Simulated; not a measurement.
# H2Cl2Ga2, r2SCAN: a self-consistent calculation at fixed positions

Program: an electronic-structure code (development build), plane waves with its own PAW datasets. The cell is a known structure type with other elements put in, at an estimated volume. It was generated, and needn't be a real material.

## Input

Lengths are in Å, energies in eV and positions fractional. Keys for the starting density, mixing and convergence are left out.

```yaml
crystal:
  lattice:
    - [1.764738, 3.056615, 0.0]
    - [-1.764738, 3.056615, 0.0]
    - [-1.764738, 1.018868, 8.633793]
  atoms:
    - { symbol: H, position: [0.198, 0.604, 0.594] }
    - { symbol: H, position: [0.802, 0.396, 0.406] }
    - { symbol: Cl, position: [0.3893, 0.2214, 0.1679] }
    - { symbol: Cl, position: [0.6107, 0.7786, 0.8321] }
    - { symbol: Ga, position: [0.11723, 0.76554, 0.35169] }
    - { symbol: Ga, position: [0.88277, 0.23446, 0.64831] }
kpoints:
  mp_grid: { grid: [6, 6, 2], shift: [0.0, 0.0, 0.0] }
magnetization:
  spin_polarized: false
scf:
  occupations: { method: fermi_dirac }
  lower_state_search: "off"
hamiltonian:
  pseudopotentials: { kind: paw }
  xc: r2scan
basis:
  ecutwfc: 500
```

## Result

- Free energy: -9780.5275 eV per cell, -1630.0879 eV per atom (its zero depends on the PAW datasets)
- Energy extrapolated to zero smearing: -9780.5025 eV per cell
- Valence electrons: 42
- k-points at the start of the run: 26
- Spin: not polarised

Electrons near each atom are the smooth valence density's integral over a sphere (radii in Å: H 0.66, Cl 1.28, Ga 1.40). The spheres may overlap, only waves up to 11 Å⁻¹ are summed, and the values aren't ionic charges.

| Atom | Electrons |
|---|---|
| H 1 | 0.61 |
| H 2 | 0.61 |
| Cl 3 | 6.21 |
| Cl 4 | 6.21 |
| Ga 5 | 11.81 |
| Ga 6 | 11.81 |

Long-wave Fourier components of the smooth valence density, as its integral over the cell times exp(-iG·r), in electrons:

| h k l | d, Å | Re | Im |
|---|---|---|---|
| 0 0 1 | 8.634 | -9.77 | 0.00 |
| 0 0 2 | 4.317 | -10.5 | 0.00 |
| 1 0 0 | 3.036 | 8.45 | 0.00 |
| 0 1 1 | 3.036 | 8.45 | 0.00 |
| 1 1 0 | 3.036 | 8.45 | 0.00 |
| 1 0 -1 | 2.975 | 1.83 | 0.00 |
| 0 1 0 | 2.975 | 1.83 | 0.00 |
| 1 1 1 | 2.975 | 1.83 | 0.00 |
| 0 0 3 | 2.878 | 10.3 | 0.00 |
| 1 0 1 | 2.764 | -22.4 | 0.00 |
| 0 1 2 | 2.764 | -22.4 | 0.00 |
| 1 1 -1 | 2.764 | -22.4 | 0.00 |
| 1 0 -2 | 2.632 | -7.69 | 0.00 |
| 0 1 -1 | 2.632 | -7.69 | 0.00 |

This state isn't known to be the ground state.
